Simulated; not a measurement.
# Al2Na2Ni2, a composed functional: a self-consistent calculation at fixed positions

Program: an electronic-structure code (development build), plane waves with its own PAW datasets. The cell is a known structure type with other elements put in, at an estimated volume. It was generated, and needn't be a real material.

## Input

Lengths are in Å, energies in eV and positions fractional. Keys for the starting density, mixing and convergence are left out.

```yaml
crystal:
  lattice:
    - [1.597473, 2.766901, 0.0]
    - [-1.597473, 2.766901, 0.0]
    - [0.0, 0.0, 10.44828]
  atoms:
    - { symbol: Al, position: [0.0, 0.0, 4.0e-05] }
    - { symbol: Al, position: [0.0, 0.0, 0.50004] }
    - { symbol: Na, position: [0.3333, 0.3334, 0.2466] }
    - { symbol: Na, position: [0.6666, 0.6667, 0.7466] }
    - { symbol: Ni, position: [0.6667, 0.6666, 0.098] }
    - { symbol: Ni, position: [0.3334, 0.3333, 0.598] }
kpoints:
  mp_grid: { grid: [5, 5, 1], shift: [0, 0, 0] }
magnetization:
  spin_polarized: false
scf:
  occupations: { method: fermi_dirac }
hamiltonian:
  pseudopotentials: { kind: paw }
  xc: { preset: r2scan0, exx: 0.228 }
basis:
  ecutwfc: 500
```

## Result

The hybrid ran on the mesh above. Its free energy and density were then corrected to a 6×6×2 mesh, by adding the change that an r2SCAN run showed between the two meshes.

- Free energy: -15738.4240 eV per cell, -2623.0707 eV per atom (its zero depends on the PAW datasets)
- Valence electrons: 60
- k-points at the start of the run: 9
- Spin: not polarised

Electrons near each atom are the smooth valence density's integral over a sphere (radii in Å: Al 1.40, Na 1.40, Ni 1.38). The spheres may overlap, only waves up to 11 Å⁻¹ are summed, and the values aren't ionic charges.

| Atom | Electrons |
|---|---|
| Al 1 | 2.79 |
| Al 2 | 2.79 |
| Na 3 | 8.62 |
| Na 4 | 8.62 |
| Ni 5 | 18.19 |
| Ni 6 | 18.19 |

Long-wave Fourier components of the smooth valence density, as its integral over the cell times exp(-iG·r), in electrons:

| h k l | d, Å | Re | Im |
|---|---|---|---|
| 0 0 2 | 5.224 | -1.21 | -31.7 |
| 0 1 0 | 2.767 | -19.0 | 0.00 |
| 1 0 0 | 2.767 | -19.0 | 0.00 |
| 1 1 0 | 2.767 | -19.0 | 0.00 |
| 0 1 1 | 2.675 | 1.91 | 18.1 |
| 0 1 -1 | 2.675 | -1.92 | 18.1 |
| 1 0 1 | 2.675 | 1.92 | 18.1 |
| 1 0 -1 | 2.675 | -1.91 | 18.1 |
| 1 1 1 | 2.675 | -1.91 | -18.1 |
| 1 1 -1 | 2.675 | 1.91 | -18.1 |
| 0 0 4 | 2.612 | -6.83 | -15.2 |
| 0 1 2 | 2.445 | 2.04 | 11.6 |
| 0 1 -2 | 2.445 | 2.04 | -11.6 |
| 1 0 2 | 2.445 | 2.04 | 11.6 |

This state isn't known to be the ground state.
